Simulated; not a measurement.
# Al3Tm2Si2, PBE: a self-consistent calculation at fixed positions

Program: an electronic-structure code (development build), plane waves with its own PAW datasets. The cell is strained, with displaced atoms. It was generated, and needn't be a real material.

## Input

Lengths are in Å, energies in eV and positions fractional. Keys for the starting density, mixing and convergence are left out.

```yaml
crystal:
  lattice:
    - [-0.076416, 4.09465, 0.024224]
    - [5.129784, -2.143098, 0.016839]
    - [1.168392, -0.06162, -6.370774]
  atoms:
    - { symbol: Al, position: [0.973088, 0.001385, 0.001611] }
    - { symbol: Tm, position: [0.624723, 0.219878, 0.651698] }
    - { symbol: Tm, position: [0.335282, 0.760719, 0.303017] }
    - { symbol: Al, position: [0.292551, 0.579099, 0.867691] }
    - { symbol: Al, position: [0.675458, 0.380562, 0.139042] }
    - { symbol: Si, position: [0.024386, 0.153124, 0.365036] }
    - { symbol: Si, position: [0.911773, 0.807936, 0.623185] }
kpoints:
  mp_grid: { grid: [5, 4, 3], shift: [0.5, 0.0, 0.5] }
magnetization:
  spin_polarized: false
scf:
  occupations: { method: fermi_dirac, width: 0.0246 }
  lower_state_search: "off"
hamiltonian:
  pseudopotentials: { kind: paw }
  xc: pbe
basis:
  ecutwfc: 420
```

## Result

- Free energy: -28709.2028 eV per cell, -4101.3147 eV per atom (its zero depends on the PAW datasets)
- Energy extrapolated to zero smearing: -28709.1684 eV per cell
- Valence electrons: 63
- k-points at the start of the run: 31
- Spin: not polarised

Electrons near each atom are the smooth valence density's integral over a sphere (radii in Å: Al 1.40, Tm 1.40, Si 1.40). The spheres may overlap, only waves up to 11 Å⁻¹ are summed, and the values aren't ionic charges.

| Atom | Electrons |
|---|---|
| Al 1 | 2.06 |
| Tm 2 | 21.02 |
| Tm 3 | 21.03 |
| Al 4 | 2.04 |
| Al 5 | 2.09 |
| Si 6 | 3.67 |
| Si 7 | 3.52 |

Long-wave Fourier components of the smooth valence density, as its integral over the cell times exp(-iG·r), in electrons:

| h k l | d, Å | Re | Im |
|---|---|---|---|
| 0 0 1 | 6.377 | -18.1 | -2.95 |
| 0 1 0 | 5.011 | 6.40 | 0.24 |
| 0 1 1 | 4.323 | 24.7 | 5.25 |
| 1 -1 0 | 3.835 | -27.4 | -1.55 |
| 1 0 0 | 3.743 | -17.9 | -1.92 |
| 0 1 -1 | 3.643 | -30.9 | 2.75 |
| 1 -1 -1 | 3.407 | -3.25 | 0.16 |
| 1 0 1 | 3.307 | -14.6 | -4.16 |
| 0 0 2 | 3.188 | -17.8 | -5.35 |
| 1 -1 1 | 3.179 | 26.3 | 5.83 |
| 1 0 -1 | 3.155 | 30.3 | -0.74 |
| 0 1 2 | 2.932 | -24.0 | -8.99 |
| 1 -2 0 | 2.633 | 11.6 | 0.06 |
| 1 -2 -1 | 2.569 | -28.6 | 4.02 |

This state isn't known to be the ground state.
